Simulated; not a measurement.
# SnHgK2Se4, BLYP: a self-consistent calculation at fixed positions

Program: an electronic-structure code (development build), plane waves with its own PAW datasets. The cell is strained, with displaced atoms. It was generated, and needn't be a real material.

## Input

Lengths are in Å, energies in eV and positions fractional. Keys for the starting density, mixing and convergence are left out.

```yaml
crystal:
  lattice:
    - [-4.0984, 4.311979, 3.414587]
    - [4.218575, -4.243781, 3.474928]
    - [4.001458, 4.14684, -3.335414]
  atoms:
    - { symbol: Sn, position: [0.506979, 0.498564, 0.986913] }
    - { symbol: Hg, position: [0.992794, 0.999285, 0.000234] }
    - { symbol: K, position: [0.512874, 0.991849, 0.504636] }
    - { symbol: K, position: [0.997342, 0.503569, 0.495852] }
    - { symbol: Se, position: [0.582592, 0.552294, 0.689398] }
    - { symbol: Se, position: [0.44412, 0.111889, 0.016358] }
    - { symbol: Se, position: [0.890204, 0.893769, 0.340818] }
    - { symbol: Se, position: [0.082559, 0.452944, 0.991543] }
kpoints:
  mp_grid: { grid: [4, 4, 3], shift: [0.0, 0.5, 0.5] }
magnetization:
  spin_polarized: false
scf:
  occupations: { method: fermi_dirac, width: 0.0324 }
  lower_state_search: "off"
hamiltonian:
  pseudopotentials: { kind: paw }
  xc: blyp
basis:
  ecutwfc: 420
```

## Result

- Free energy: -44893.9111 eV per cell, -5611.7389 eV per atom (its zero depends on the PAW datasets)
- Energy extrapolated to zero smearing: -44893.9111 eV per cell
- Valence electrons: 116
- k-points at the start of the run: 24
- Spin: not polarised

Electrons near each atom are the smooth valence density's integral over a sphere (radii in Å: Sn 1.40, Hg 1.40, K 1.40, Se 1.40). The spheres may overlap, only waves up to 11 Å⁻¹ are summed, and the values aren't ionic charges.

| Atom | Electrons |
|---|---|
| Sn 1 | 12.47 |
| Hg 2 | 18.55 |
| K 3 | 7.83 |
| K 4 | 7.82 |
| Se 5 | 15.26 |
| Se 6 | 14.99 |
| Se 7 | 15.03 |
| Se 8 | 14.92 |

Long-wave Fourier components of the smooth valence density, as its integral over the cell times exp(-iG·r), in electrons:

| h k l | d, Å | Re | Im |
|---|---|---|---|
| 1 -1 0 | 5.963 | 26.0 | -3.64 |
| 0 0 1 | 5.823 | 29.8 | 1.45 |
| 1 0 0 | 5.392 | 3.35 | 6.07 |
| 0 1 0 | 5.370 | 0.65 | 0.52 |
| 0 1 -1 | 5.288 | -0.53 | 3.92 |
| 1 0 -1 | 5.189 | 2.52 | 1.12 |
| 1 -1 1 | 4.228 | 12.1 | 0.34 |
| 1 -1 -1 | 4.107 | 10.1 | -3.35 |
| 1 1 -1 | 3.443 | -11.3 | -2.54 |
| 2 -1 0 | 3.327 | 3.70 | 38.6 |
| 1 -2 1 | 3.322 | 6.21 | -37.3 |
| 1 0 1 | 3.322 | 3.58 | -31.8 |
| 1 -2 0 | 3.311 | 9.87 | -28.1 |
| 0 1 1 | 3.287 | 3.62 | -36.2 |

This state isn't known to be the ground state.
